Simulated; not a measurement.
# Ru4S8, PBE: a self-consistent calculation at fixed positions

Program: an electronic-structure code (development build), plane waves with its own PAW datasets. The cell is strained, with displaced atoms. It was generated, and needn't be a real material.

## Input

Lengths are in Å, energies in eV and positions fractional. Keys for the starting density, mixing and convergence are left out.

```yaml
crystal:
  lattice:
    - [5.619684, 0.042371, 0.11916]
    - [0.042371, 5.655551, 0.050791]
    - [0.11916, 0.050791, 5.485884]
  atoms:
    - { symbol: Ru, position: [0.004019, 0.000318, 0.017897] }
    - { symbol: Ru, position: [0.496897, 0.990124, 0.51697] }
    - { symbol: Ru, position: [0.476568, 0.490631, 0.005181] }
    - { symbol: Ru, position: [0.000143, 0.484831, 0.499995] }
    - { symbol: S, position: [0.40275, 0.381648, 0.397987] }
    - { symbol: S, position: [0.12231, 0.60547, 0.889607] }
    - { symbol: S, position: [0.90079, 0.121068, 0.597394] }
    - { symbol: S, position: [0.605915, 0.88448, 0.080746] }
    - { symbol: S, position: [0.604707, 0.614785, 0.613937] }
    - { symbol: S, position: [0.901692, 0.37435, 0.096419] }
    - { symbol: S, position: [0.136082, 0.901991, 0.3763] }
    - { symbol: S, position: [0.385138, 0.09064, 0.876987] }
kpoints:
  mp_grid: { grid: [3, 3, 4], shift: [0.5, 0.0, 0.5] }
magnetization:
  spin_polarized: false
scf:
  occupations: { method: fermi_dirac, width: 0.0937 }
  lower_state_search: "off"
hamiltonian:
  pseudopotentials: { kind: paw }
  xc: pbe
basis:
  ecutwfc: 420
```

## Result

- Free energy: -30735.8154 eV per cell, -2561.3180 eV per atom (its zero depends on the PAW datasets)
- Energy extrapolated to zero smearing: -30735.8144 eV per cell
- Valence electrons: 112
- k-points at the start of the run: 18
- Spin: not polarised

Electrons near each atom are the smooth valence density's integral over a sphere (radii in Å: Ru 1.40, S 1.32). The spheres may overlap, only waves up to 11 Å⁻¹ are summed, and the values aren't ionic charges.

| Atom | Electrons |
|---|---|
| Ru 1 | 15.74 |
| Ru 2 | 15.78 |
| Ru 3 | 15.63 |
| Ru 4 | 15.54 |
| S 5 | 5.74 |
| S 6 | 5.78 |
| S 7 | 5.70 |
| S 8 | 5.69 |
| S 9 | 5.73 |
| S 10 | 5.72 |
| S 11 | 5.78 |
| S 12 | 5.96 |

Long-wave Fourier components of the smooth valence density, as its integral over the cell times exp(-iG·r), in electrons:

| h k l | d, Å | Re | Im |
|---|---|---|---|
| 0 1 0 | 5.654 | 0.73 | -1.77 |
| 1 0 0 | 5.615 | -0.50 | -4.01 |
| 0 0 1 | 5.481 | 0.39 | 0.45 |
| 1 1 0 | 4.013 | 0.14 | -2.17 |
| 1 0 1 | 4.009 | 0.06 | -4.42 |
| 0 1 1 | 3.971 | -0.43 | 0.70 |
| 1 -1 0 | 3.956 | -0.55 | 3.24 |
| 0 1 -1 | 3.901 | 0.77 | 0.69 |
| 1 0 -1 | 3.841 | 0.74 | 1.26 |
| 1 1 1 | 3.307 | 31.0 | 0.24 |
| 1 -1 1 | 3.235 | 29.8 | -2.56 |
| 1 -1 -1 | 3.181 | 30.8 | 3.07 |
| 1 1 -1 | 3.174 | 29.9 | 7.11 |
| 0 2 0 | 2.827 | 39.5 | 4.09 |

This state isn't known to be the ground state.
